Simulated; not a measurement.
# LaF5, a composed functional: a self-consistent calculation at fixed positions

Program: an electronic-structure code (development build), plane waves with its own PAW datasets. The system is an isolated atom, molecule or cluster in a periodic box.

## Input

Lengths are in Å, energies in eV and positions fractional. Keys for the starting density, mixing and convergence are left out.

```yaml
crystal:
  lattice:
    - [11.657186, 0.0, 0.0]
    - [0.0, 12.101543, 0.0]
    - [0.0, 0.0, 12.244342]
  atoms:
    - { symbol: La, position: [0.491367572, 0.455046006, 0.500395131] }
    - { symbol: F, position: [0.483942379, 0.655600646, 0.480701042] }
    - { symbol: F, position: [0.357527391, 0.344399354, 0.409424416] }
    - { symbol: F, position: [0.642472609, 0.371133751, 0.607855571] }
    - { symbol: F, position: [0.37698076, 0.468084663, 0.659617204] }
    - { symbol: F, position: [0.613185213, 0.442705734, 0.340382796] }
kpoints:
  mp_grid: { grid: [1, 1, 1], shift: [0.0, 0.0, 0.0] }
magnetization:
  spin_polarized: false
scf:
  occupations: { method: fermi_dirac, width: 0.0969 }
  lower_state_search: "off"
hamiltonian:
  pseudopotentials: { kind: paw }
  xc: { exchange: { pbe: 0.88, rpw86: 0.12 }, correlation: pbe }
basis:
  ecutwfc: 420
```

## Result

- Free energy: -10301.5471 eV per cell, -1716.9245 eV per atom (its zero depends on the PAW datasets)
- Energy extrapolated to zero smearing: -10301.2588 eV per cell
- Valence electrons: 46
- k-points at the start of the run: 1
- Spin: not polarised

Electrons near each atom are the smooth valence density's integral over a sphere (radii in Å: La 1.40, F 0.96). The spheres may overlap, only waves up to 11 Å⁻¹ are summed, and the values aren't ionic charges.

| Atom | Electrons |
|---|---|
| La 1 | 8.06 |
| F 2 | 6.49 |
| F 3 | 6.53 |
| F 4 | 6.50 |
| F 5 | 6.51 |
| F 6 | 6.49 |

Long-wave Fourier components of the smooth valence density, as its integral over the cell times exp(-iG·r), in electrons:

| h k l | d, Å | Re | Im |
|---|---|---|---|
| 0 0 1 | 12.244 | -35.4 | -0.21 |
| 0 1 0 | 12.101 | -35.3 | -11.6 |
| 1 0 0 | 11.657 | -35.5 | -1.55 |
| 0 1 1 | 8.607 | 26.2 | 6.82 |
| 0 1 -1 | 8.607 | 26.6 | 8.29 |
| 1 0 1 | 8.443 | 29.6 | 2.37 |
| 1 0 -1 | 8.443 | 26.5 | 1.01 |
| 1 1 0 | 8.396 | 27.9 | 6.90 |
| 1 -1 0 | 8.396 | 26.9 | -5.61 |
| 1 1 1 | 6.924 | -24.6 | -1.56 |
| 1 1 -1 | 6.924 | -17.6 | -7.00 |
| 1 -1 1 | 6.924 | -24.5 | 0.27 |
| 1 -1 -1 | 6.924 | -17.5 | 5.38 |
| 0 0 2 | 6.122 | 12.8 | 1.12 |

This state isn't known to be the ground state.
